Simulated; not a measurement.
# Co2Cl4, a composed functional: a self-consistent calculation at fixed positions

Program: an electronic-structure code (development build), plane waves with its own PAW datasets. The cell is a known structure type with other elements put in, at an estimated volume. It was generated, and needn't be a real material.

## Input

Lengths are in Å, energies in eV and positions fractional. Keys for the starting density, mixing and convergence are left out.

```yaml
crystal:
  lattice:
    - [5.62449009, 0.0, 0.0]
    - [0.0, 5.62449009, 0.0]
    - [0.0, 0.0, 3.74639262]
  atoms:
    - { symbol: Co, position: [0.0, 0.0, 0.0] }
    - { symbol: Co, position: [0.5, 0.5, 0.5] }
    - { symbol: Cl, position: [0.3024, 0.3024, 0.0] }
    - { symbol: Cl, position: [0.1976, 0.8024, 0.5] }
    - { symbol: Cl, position: [0.6976, 0.6976, 0.0] }
    - { symbol: Cl, position: [0.8024, 0.1976, 0.5] }
kpoints:
  mp_grid: { grid: [3, 3, 5], shift: [0.5, 0.5, 0.5] }
magnetization:
  spin_polarized: false
scf:
  occupations: { method: fermi_dirac, width: 0.079 }
  lower_state_search: "off"
hamiltonian:
  pseudopotentials: { kind: paw }
  xc: { exchange: { rpw86: 0.78, b88: 0.22 }, correlation: pbe }
basis:
  ecutwfc: 420
```

## Result

- Free energy: -14668.8054 eV per cell, -2444.8009 eV per atom (its zero depends on the PAW datasets)
- Energy extrapolated to zero smearing: -14668.7492 eV per cell
- Valence electrons: 62
- k-points at the start of the run: 9
- Spin: not polarised

Electrons near each atom are the smooth valence density's integral over a sphere (radii in Å: Co 1.39, Cl 1.28). The spheres may overlap, only waves up to 11 Å⁻¹ are summed, and the values aren't ionic charges.

| Atom | Electrons |
|---|---|
| Co 1 | 16.30 |
| Co 2 | 16.30 |
| Cl 3 | 6.21 |
| Cl 4 | 6.21 |
| Cl 5 | 6.21 |
| Cl 6 | 6.21 |

Long-wave Fourier components of the smooth valence density, as its integral over the cell times exp(-iG·r), in electrons:

| h k l | d, Å | Re | Im |
|---|---|---|---|
| 1 1 0 | 3.977 | 29.8 | 0.00 |
| 1 -1 0 | 3.977 | 29.8 | 0.00 |
| 0 1 1 | 3.118 | 20.8 | 0.00 |
| 0 1 -1 | 3.118 | 20.8 | 0.00 |
| 1 0 1 | 3.118 | 20.8 | 0.00 |
| 1 0 -1 | 3.118 | 20.8 | 0.00 |
| 0 2 0 | 2.812 | 14.4 | 0.00 |
| 2 0 0 | 2.812 | 14.4 | 0.00 |
| 1 1 1 | 2.727 | -10.7 | 0.00 |
| 1 1 -1 | 2.727 | -10.7 | 0.00 |
| 1 -1 1 | 2.727 | 10.7 | 0.00 |
| 1 -1 -1 | 2.727 | 10.7 | 0.00 |
| 1 2 0 | 2.515 | 6.00 | 0.00 |
| 1 -2 0 | 2.515 | -6.00 | 0.00 |

This state isn't known to be the ground state.
